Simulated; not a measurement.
# RbIO3, a composed functional: a self-consistent calculation at fixed positions

Program: an electronic-structure code (development build), plane waves with its own PAW datasets. The cell is disordered. It was generated, and needn't be a real material.

## Input

Lengths are in Å, energies in eV and positions fractional. Keys for the starting density, mixing and convergence are left out.

```yaml
crystal:
  lattice:
    - [4.443679, 0.238546, 0.109244]
    - [-0.11945, 4.637819, -0.299446]
    - [0.410622, -0.333094, 4.956062]
  atoms:
    - { symbol: Rb, position: [0.462283, 0.608655, 0.74174] }
    - { symbol: I, position: [0.20353, 0.175854, 0.217724] }
    - { symbol: O, position: [0.706261, 0.365345, 0.188813] }
    - { symbol: O, position: [0.680342, 0.041739, 0.398716] }
    - { symbol: O, position: [0.901889, 0.73469, 0.136854] }
kpoints:
  mp_grid: { grid: [4, 4, 4], shift: [0.5, 0.5, 0.5] }
magnetization:
  spin_polarized: false
scf:
  occupations: { method: fermi_dirac }
  lower_state_search: "off"
hamiltonian:
  pseudopotentials: { kind: paw }
  xc: { exchange: { rpbe: 0.63, pbe: 0.37 }, correlation: lda }
basis:
  ecutwfc: 420
```

## Result

- Free energy: -12613.3776 eV per cell, -2522.6755 eV per atom (its zero depends on the PAW datasets)
- Energy extrapolated to zero smearing: -12613.3216 eV per cell
- Valence electrons: 44
- k-points at the start of the run: 32
- Spin: not polarised

Electrons near each atom are the smooth valence density's integral over a sphere (radii in Å: Rb 1.40, I 1.40, O 0.95). The spheres may overlap, only waves up to 11 Å⁻¹ are summed, and the values aren't ionic charges.

| Atom | Electrons |
|---|---|
| Rb 1 | 7.51 |
| I 2 | 14.89 |
| O 3 | 5.39 |
| O 4 | 5.36 |
| O 5 | 5.34 |

Long-wave Fourier components of the smooth valence density, as the integral over the cell of the density times exp(-iG·r), in electrons:

| h k l | d, Å | Re | Im |
|---|---|---|---|
| 0 0 1 | 4.911 | 3.61 | -19.0 |
| 0 1 0 | 4.604 | 2.17 | -7.86 |
| 1 0 0 | 4.424 | -1.53 | -1.02 |
| 0 1 -1 | 3.614 | 9.68 | 8.99 |
| 1 0 1 | 3.478 | 3.99 | -10.6 |
| 1 1 0 | 3.257 | -3.35 | -3.36 |
| 0 1 1 | 3.151 | -16.0 | -6.78 |
| 1 -1 0 | 3.127 | 9.84 | -2.56 |
| 1 0 -1 | 3.124 | 4.69 | 5.83 |
| 1 -1 1 | 2.866 | -4.48 | -11.7 |
| 1 1 -1 | 2.736 | 0.30 | -12.0 |
| 1 1 1 | 2.693 | -2.84 | 5.83 |
| 1 -1 -1 | 2.457 | 11.5 | -1.87 |
| 0 0 2 | 2.456 | -12.4 | -6.10 |

This state isn't known to be the ground state.
